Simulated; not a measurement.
# Mo2TeCo2, a composed functional: a self-consistent calculation at fixed positions

Program: an electronic-structure code (development build), plane waves with its own PAW datasets. The cell is a crystal's, with a point defect. It was generated, and needn't be a real material.

## Input

Lengths are in Å, energies in eV and positions fractional. Keys for the starting density, mixing and convergence are left out.

```yaml
crystal:
  lattice:
    - [5.417754, 0.000809, 0.000119]
    - [0.00078, 5.218283, 0.000509]
    - [0.000201, 0.000891, 9.135551]
  atoms:
    - { symbol: Mo, position: [0.01425, 0.957424, 0.54537] }
    - { symbol: Mo, position: [0.45909, 0.526794, 0.436206] }
    - { symbol: Te, position: [0.51834, 0.464961, 0.98666] }
    - { symbol: Co, position: [0.964513, 0.530863, 0.263628] }
    - { symbol: Co, position: [0.518393, 0.985902, 0.748794] }
kpoints:
  mp_grid: { grid: [4, 4, 2], shift: [0.5, 0.0, 0.5] }
magnetization:
  spin_polarized: false
scf:
  occupations: { method: fermi_dirac }
  lower_state_search: "off"
hamiltonian:
  pseudopotentials: { kind: paw }
  xc: { exchange: r2scan, correlation: pbe }
basis:
  ecutwfc: 500
```

## Result

- Free energy: -27167.0290 eV per cell, -5433.4058 eV per atom (its zero depends on the PAW datasets)
- Energy extrapolated to zero smearing: -27166.7838 eV per cell
- Valence electrons: 78
- k-points at the start of the run: 16
- Spin: not polarised

Electrons near each atom are the smooth valence density's integral over a sphere (radii in Å: Mo 1.40, Te 1.40, Co 1.39). The spheres may overlap, only waves up to 11 Å⁻¹ are summed, and the values aren't ionic charges.

| Atom | Electrons |
|---|---|
| Mo 1 | 11.90 |
| Mo 2 | 11.90 |
| Te 3 | 13.84 |
| Co 4 | 15.73 |
| Co 5 | 15.68 |

Long-wave Fourier components of the smooth valence density, as its integral over the cell times exp(-iG·r), in electrons:

| h k l | d, Å | Re | Im |
|---|---|---|---|
| 0 0 1 | 9.136 | -10.9 | -0.11 |
| 1 0 0 | 5.418 | -13.2 | 2.73 |
| 0 1 0 | 5.218 | -12.9 | 6.27 |
| 1 0 1 | 4.660 | -13.6 | -18.5 |
| 1 0 -1 | 4.660 | -14.9 | 27.6 |
| 0 0 2 | 4.568 | -0.60 | 6.35 |
| 0 1 1 | 4.532 | -9.40 | 27.3 |
| 0 1 -1 | 4.531 | -12.7 | -41.9 |
| 1 1 0 | 3.759 | 1.56 | 3.54 |
| 1 -1 0 | 3.758 | 1.21 | -5.85 |
| 1 0 2 | 3.492 | -7.87 | -15.2 |
| 1 0 -2 | 3.492 | -8.82 | 4.07 |
| 1 1 1 | 3.476 | -5.28 | -1.23 |
| 1 1 -1 | 3.476 | -3.34 | -0.92 |

This state isn't known to be the ground state.
